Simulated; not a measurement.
# Be8B2O2Na2H2, r2SCAN: a self-consistent calculation at fixed positions

Program: an electronic-structure code (development build), plane waves with its own PAW datasets. The cell is a stack of two films. It was generated, and needn't be a real material.

## Input

Lengths are in Å, energies in eV and positions fractional. Keys for the starting density, mixing and convergence are left out.

```yaml
crystal:
  lattice:
    - [3.380149, -0.001816, -0.00806]
    - [-0.003453, 6.458545, 0.023894]
    - [-0.017768, 0.027709, 7.472739]
  atoms:
    - { symbol: Be, position: [0.601752, 0.971355, 0.364694] }
    - { symbol: Be, position: [0.10376, 0.963942, 0.1179] }
    - { symbol: Be, position: [0.612442, 0.447225, 0.118537] }
    - { symbol: Be, position: [0.121474, 0.482925, 0.364306] }
    - { symbol: B, position: [0.620231, 0.13469, 0.126517] }
    - { symbol: B, position: [0.111148, 0.788464, 0.374071] }
    - { symbol: Be, position: [0.6124, 0.280193, 0.368419] }
    - { symbol: Be, position: [0.105946, 0.276973, 0.122823] }
    - { symbol: Be, position: [0.107696, 0.656885, 0.120442] }
    - { symbol: Be, position: [0.60999, 0.660677, 0.366588] }
    - { symbol: O, position: [0.529598, 0.42387, 0.86223] }
    - { symbol: O, position: [0.031551, 0.988912, 0.918954] }
    - { symbol: Na, position: [0.557859, 0.961344, 0.678979] }
    - { symbol: Na, position: [0.064359, 0.304375, 0.683862] }
    - { symbol: H, position: [0.565278, 0.541667, 0.755647] }
    - { symbol: H, position: [0.037425, 0.721506, 0.611758] }
kpoints:
  mp_grid: { grid: [5, 3, 3], shift: [0.5, 0.0, 0.0] }
magnetization:
  spin_polarized: false
scf:
  occupations: { method: methfessel_paxton, width: 0.0181 }
  lower_state_search: "off"
hamiltonian:
  pseudopotentials: { kind: paw }
  xc: r2scan
basis:
  ecutwfc: 500
```

## Result

- Free energy: -5199.0466 eV per cell, -324.9404 eV per atom (its zero depends on the PAW datasets)
- Energy extrapolated to zero smearing: -5199.0465 eV per cell
- Valence electrons: 54
- k-points at the start of the run: 23
- Spin: not polarised

Electrons near each atom are the smooth valence density's integral over a sphere (radii in Å: Be 1.31, B 1.15, O 0.95, Na 1.40, H 0.66). The spheres may overlap, only waves up to 11 Å⁻¹ are summed, and the values aren't ionic charges.

| Atom | Electrons |
|---|---|
| Be 1 | 2.30 |
| Be 2 | 3.42 |
| Be 3 | 2.48 |
| Be 4 | 2.39 |
| B 5 | 2.89 |
| B 6 | 2.95 |
| Be 7 | 2.15 |
| Be 8 | 2.49 |
| Be 9 | 1.92 |
| Be 10 | 2.58 |
| O 11 | 5.69 |
| O 12 | 5.61 |
| Na 13 | 8.37 |
| Na 14 | 8.45 |
| H 15 | 0.78 |
| H 16 | 0.56 |

Long-wave Fourier components of the smooth valence density, as its integral over the cell times exp(-iG·r), in electrons:

| h k l | d, Å | Re | Im |
|---|---|---|---|
| 0 0 1 | 7.473 | 1.46 | 10.7 |
| 0 1 0 | 6.458 | 4.98 | -6.83 |
| 0 1 1 | 4.904 | 6.15 | -0.34 |
| 0 1 -1 | 4.869 | -5.85 | -5.12 |
| 0 0 2 | 3.736 | -8.58 | -2.06 |
| 1 0 0 | 3.380 | 0.04 | -0.15 |
| 0 1 2 | 3.244 | -2.74 | -0.37 |
| 0 2 0 | 3.229 | 7.07 | 11.1 |
| 0 1 -2 | 3.224 | 5.09 | 7.97 |
| 1 0 -1 | 3.085 | 0.47 | 1.52 |
| 1 0 1 | 3.074 | 0.57 | -0.88 |
| 1 -1 0 | 2.996 | 0.98 | 4.37 |
| 1 1 0 | 2.994 | -0.71 | -0.77 |
| 0 2 1 | 2.972 | -3.45 | 4.25 |

This state isn't known to be the ground state.
